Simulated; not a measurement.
# InAg2Sc, a composed functional: a self-consistent calculation at fixed positions

Program: an electronic-structure code (development build), plane waves with its own PAW datasets. The cell is a known structure type with other elements put in, at an estimated volume. It was generated, and needn't be a real material.

## Input

Lengths are in Å, energies in eV and positions fractional. Keys for the starting density, mixing and convergence are left out.

```yaml
crystal:
  lattice:
    - [0.0, 3.334147, 3.334147]
    - [3.334147, 0.0, 3.334147]
    - [3.334147, 3.334147, 0.0]
  atoms:
    - { symbol: In, position: [0.0, 0.0, 0.0] }
    - { symbol: Ag, position: [0.25, 0.25, 0.25] }
    - { symbol: Ag, position: [0.75, 0.75, 0.75] }
    - { symbol: Sc, position: [0.5, 0.5, 0.5] }
kpoints:
  mp_grid: { grid: [3, 3, 3], shift: [0, 0, 0] }
magnetization:
  spin_polarized: false
scf:
  occupations: { method: gaussian, width: 0.0631 }
hamiltonian:
  pseudopotentials: { kind: paw }
  xc: { preset: r2scan0, exx: 0.114 }
basis:
  ecutwfc: 500
```

## Result

The hybrid ran on the mesh above. Its free energy and density were then corrected to a 5×5×5 mesh, by adding the change that an r2SCAN run showed between the two meshes.

- Free energy: -22960.6341 eV per cell, -5740.1585 eV per atom (its zero depends on the PAW datasets)
- Valence electrons: 62
- k-points at the start of the run: 4
- Spin: not polarised

Electrons near each atom are the smooth valence density's integral over a sphere (radii in Å: In 1.40, Ag 1.40, Sc 1.40). The spheres may overlap, only waves up to 11 Å⁻¹ are summed, and the values aren't ionic charges.

| Atom | Electrons |
|---|---|
| In 1 | 11.58 |
| Ag 2 | 18.23 |
| Ag 3 | 18.23 |
| Sc 4 | 9.46 |

Long-wave Fourier components of the smooth valence density, as its integral over the cell times exp(-iG·r), in electrons:

| h k l | d, Å | Re | Im |
|---|---|---|---|
| 0 1 0 | 3.850 | 1.62 | 0.00 |
| 1 0 0 | 3.850 | 1.62 | 0.00 |
| 0 0 1 | 3.850 | 1.62 | 0.00 |
| 1 1 1 | 3.850 | 1.62 | 0.00 |
| 0 1 1 | 3.334 | -12.1 | 0.00 |
| 1 0 1 | 3.334 | -12.1 | 0.00 |
| 1 1 0 | 3.334 | -12.1 | 0.00 |
| 1 -1 0 | 2.358 | 31.2 | 0.00 |
| 0 1 -1 | 2.358 | 31.2 | 0.00 |
| 1 0 -1 | 2.358 | 31.2 | 0.00 |
| 1 2 1 | 2.358 | 31.2 | 0.00 |
| 2 1 1 | 2.358 | 31.2 | 0.00 |
| 1 1 2 | 2.358 | 31.2 | 0.00 |
| 0 2 1 | 2.011 | 0.67 | 0.00 |

This state isn't known to be the ground state.
